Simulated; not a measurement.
# Y4Ge2Se6, PBEsol: a self-consistent calculation at fixed positions

Program: an electronic-structure code (development build), plane waves with its own PAW datasets. The cell is a known structure type with other elements put in, at an estimated volume. It was generated, and needn't be a real material.

## Input

Lengths are in Å, energies in eV and positions fractional. Keys for the starting density, mixing and convergence are left out.

```yaml
crystal:
  lattice:
    - [0.0, 6.721703, 0.0]
    - [6.54338, -3.360851, 0.0]
    - [1.147396, 3.360851, -7.674688]
  atoms:
    - { symbol: "Y", position: [0.87773, 0.56934, 0.81388] }
    - { symbol: "Y", position: [0.12227, 0.43066, 0.18612] }
    - { symbol: "Y", position: [0.28174, 0.20058, 0.6371] }
    - { symbol: "Y", position: [0.71826, 0.79942, 0.3629] }
    - { symbol: Ge, position: [0.43522, 0.05449, 0.18405] }
    - { symbol: Ge, position: [0.56478, 0.94551, 0.81595] }
    - { symbol: Se, position: [0.7426, 0.0, 0.0] }
    - { symbol: Se, position: [0.2574, 0.0, 0.0] }
    - { symbol: Se, position: [0.5697, 0.364, 0.2246] }
    - { symbol: Se, position: [0.4303, 0.636, 0.7754] }
    - { symbol: Se, position: [0.2107, 0.8245, 0.4031] }
    - { symbol: Se, position: [0.7893, 0.1755, 0.5969] }
kpoints:
  mp_grid: { grid: [4, 3, 3], shift: [0.0, 0.0, 0.0] }
magnetization:
  spin_polarized: false
scf:
  occupations: { method: methfessel_paxton, width: 0.0226 }
  lower_state_search: "off"
hamiltonian:
  pseudopotentials: { kind: paw }
  xc: pbesol
basis:
  ecutwfc: 420
```

## Result

- Free energy: -56232.9077 eV per cell, -4686.0756 eV per atom (its zero depends on the PAW datasets)
- Energy extrapolated to zero smearing: -56232.9074 eV per cell
- Valence electrons: 168
- k-points at the start of the run: 19
- Spin: not polarised

Electrons near each atom are the smooth valence density's integral over a sphere (radii in Å: Y 1.40, Ge 1.40, Se 1.40). The spheres may overlap, only waves up to 11 Å⁻¹ are summed, and the values aren't ionic charges.

| Atom | Electrons |
|---|---|
| Y 1 | 8.67 |
| Y 2 | 8.67 |
| Y 3 | 8.69 |
| Y 4 | 8.69 |
| Ge 5 | 14.10 |
| Ge 6 | 14.10 |
| Se 7 | 15.31 |
| Se 8 | 15.31 |
| Se 9 | 15.26 |
| Se 10 | 15.26 |
| Se 11 | 15.25 |
| Se 12 | 15.25 |

Long-wave Fourier components of the smooth valence density, as its integral over the cell times exp(-iG·r), in electrons:

| h k l | d, Å | Re | Im |
|---|---|---|---|
| 0 0 1 | 7.675 | 15.7 | 0.00 |
| 0 1 0 | 6.471 | 36.3 | 0.00 |
| 1 0 1 | 5.693 | -24.2 | 0.00 |
| 1 -1 0 | 5.693 | -24.2 | 0.00 |
| 1 0 0 | 5.436 | -33.5 | 0.00 |
| 1 -1 1 | 5.436 | -33.5 | 0.00 |
| 0 1 1 | 5.353 | 6.27 | 0.00 |
| 0 1 -1 | 4.622 | 23.0 | 0.00 |
| 1 0 2 | 4.021 | 30.0 | 0.00 |
| 1 -1 -1 | 4.021 | 30.0 | 0.00 |
| 0 0 2 | 3.837 | -15.9 | 0.00 |
| 1 0 -1 | 3.759 | -2.54 | 0.00 |
| 1 -1 2 | 3.759 | -2.53 | 0.00 |
| 1 1 1 | 3.636 | -11.9 | 0.00 |

This state isn't known to be the ground state.
